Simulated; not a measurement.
# Mn2As2Rb2, a composed functional: a self-consistent calculation at fixed positions

Program: an electronic-structure code (development build), plane waves with its own PAW datasets. The cell is a known structure type with other elements put in, then strained and with its atoms displaced. It was generated, and needn't be a real material.

## Input

Lengths are in Å, energies in eV and positions fractional. Keys for the starting density, mixing and convergence are left out.

```yaml
crystal:
  lattice:
    - [4.123949, -0.178448, 0.020296]
    - [-0.178448, 4.150376, 0.042606]
    - [0.037846, 0.079449, 7.896161]
  atoms:
    - { symbol: Mn, position: [0.982163, 0.972537, 0.002569] }
    - { symbol: Mn, position: [0.511506, 0.475725, 0.994986] }
    - { symbol: As, position: [0.956235, 0.47727, 0.170232] }
    - { symbol: As, position: [0.507773, 0.972688, 0.832867] }
    - { symbol: Rb, position: [0.983696, 0.502806, 0.646867] }
    - { symbol: Rb, position: [0.490274, 0.036529, 0.349663] }
kpoints:
  mp_grid: { grid: [3, 3, 1], shift: [0, 0, 0] }
magnetization:
  spin_polarized: false
scf:
  occupations: { method: fermi_dirac }
hamiltonian:
  pseudopotentials: { kind: paw }
  xc: { exchange: pbe, correlation: pbe, exx: { coeff: 0.202 } }
basis:
  ecutwfc: 420
```

## Result

The hybrid ran on the mesh above. Its free energy and density were then corrected to a 5×4×3 mesh, by adding the change that a PBE run showed between the two meshes.

- Free energy: -24045.4946 eV per cell, -4007.5824 eV per atom (its zero depends on the PAW datasets)
- Valence electrons: 78
- k-points at the start of the run: 5
- Spin: not polarised

Electrons near each atom are the smooth valence density's integral over a sphere (radii in Å: Mn 1.40, As 1.40, Rb 1.40). The spheres may overlap, only waves up to 11 Å⁻¹ are summed, and the values aren't ionic charges.

| Atom | Electrons |
|---|---|
| Mn 1 | 14.59 |
| Mn 2 | 14.63 |
| As 3 | 14.35 |
| As 4 | 14.34 |
| Rb 5 | 7.54 |
| Rb 6 | 7.55 |

Long-wave Fourier components of the smooth valence density, as its integral over the cell times exp(-iG·r), in electrons:

| h k l | d, Å | Re | Im |
|---|---|---|---|
| 0 0 1 | 7.895 | 32.8 | -0.02 |
| 0 1 0 | 4.138 | -0.25 | -0.62 |
| 1 0 0 | 4.112 | -0.50 | 6.35 |
| 0 0 2 | 3.947 | 8.19 | 0.53 |
| 0 1 1 | 3.697 | -3.78 | 11.9 |
| 1 0 1 | 3.664 | 1.03 | -7.96 |
| 0 1 -1 | 3.634 | 4.32 | -9.78 |
| 1 0 -1 | 3.631 | -2.04 | 15.5 |
| 1 -1 0 | 3.051 | -7.77 | -3.83 |
| 0 1 2 | 2.887 | -1.34 | 23.3 |
| 1 0 2 | 2.864 | 2.43 | -24.4 |
| 1 -1 -1 | 2.853 | 18.7 | -1.80 |
| 1 -1 1 | 2.839 | 11.7 | -1.17 |
| 1 0 -2 | 2.832 | -2.39 | 24.5 |

This state isn't known to be the ground state.
